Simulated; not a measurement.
# YbTl3, a composed functional: a self-consistent calculation at fixed positions

Program: an electronic-structure code (development build), plane waves with its own PAW datasets. The cell is a known structure type with other elements put in, at an estimated volume. It was generated, and needn't be a real material.

## Input

Lengths are in Å, energies in eV and positions fractional. Keys for the starting density, mixing and convergence are left out.

```yaml
crystal:
  lattice:
    - [4.65546954, 0.0, 0.0]
    - [0.0, 4.65546954, 0.0]
    - [0.0, 0.0, 4.65546954]
  atoms:
    - { symbol: Yb, position: [0.0, 0.0, 0.0] }
    - { symbol: Tl, position: [0.0, 0.5, 0.5] }
    - { symbol: Tl, position: [0.5, 0.0, 0.5] }
    - { symbol: Tl, position: [0.5, 0.5, 0.0] }
kpoints:
  mp_grid: { grid: [4, 4, 4], shift: [0.5, 0.5, 0.5] }
magnetization:
  spin_polarized: false
scf:
  occupations: { method: fermi_dirac }
  lower_state_search: "off"
hamiltonian:
  pseudopotentials: { kind: paw }
  xc: { exchange: rpw86, correlation: pbe }
basis:
  ecutwfc: 420
```

## Result

- Free energy: -48444.7677 eV per cell, -12111.1919 eV per atom (its zero depends on the PAW datasets)
- Energy extrapolated to zero smearing: -48444.6938 eV per cell
- Valence electrons: 63
- k-points at the start of the run: 4
- Spin: not polarised

Electrons near each atom are the smooth valence density's integral over a sphere (radii in Å: Yb 1.40, Tl 1.40). The spheres may overlap, only waves up to 11 Å⁻¹ are summed, and the values aren't ionic charges.

| Atom | Electrons |
|---|---|
| Yb 1 | 22.07 |
| Tl 2 | 11.37 |
| Tl 3 | 11.37 |
| Tl 4 | 11.37 |

Long-wave Fourier components of the smooth valence density, as its integral over the cell times exp(-iG·r), in electrons:

| h k l | d, Å | Re | Im |
|---|---|---|---|
| 0 0 1 | 4.655 | 10.2 | 0.00 |
| 0 1 0 | 4.655 | 10.2 | 0.00 |
| 1 0 0 | 4.655 | 10.2 | 0.00 |
| 0 1 1 | 3.292 | 9.63 | 0.00 |
| 0 1 -1 | 3.292 | 9.63 | 0.00 |
| 1 0 1 | 3.292 | 9.63 | 0.00 |
| 1 0 -1 | 3.292 | 9.63 | 0.00 |
| 1 1 0 | 3.292 | 9.63 | 0.00 |
| 1 -1 0 | 3.292 | 9.63 | 0.00 |
| 1 1 1 | 2.688 | 33.4 | 0.00 |
| 1 1 -1 | 2.688 | 33.4 | 0.00 |
| 1 -1 1 | 2.688 | 33.4 | 0.00 |
| 1 -1 -1 | 2.688 | 33.4 | 0.00 |
| 0 0 2 | 2.328 | 28.5 | 0.00 |

This state isn't known to be the ground state.
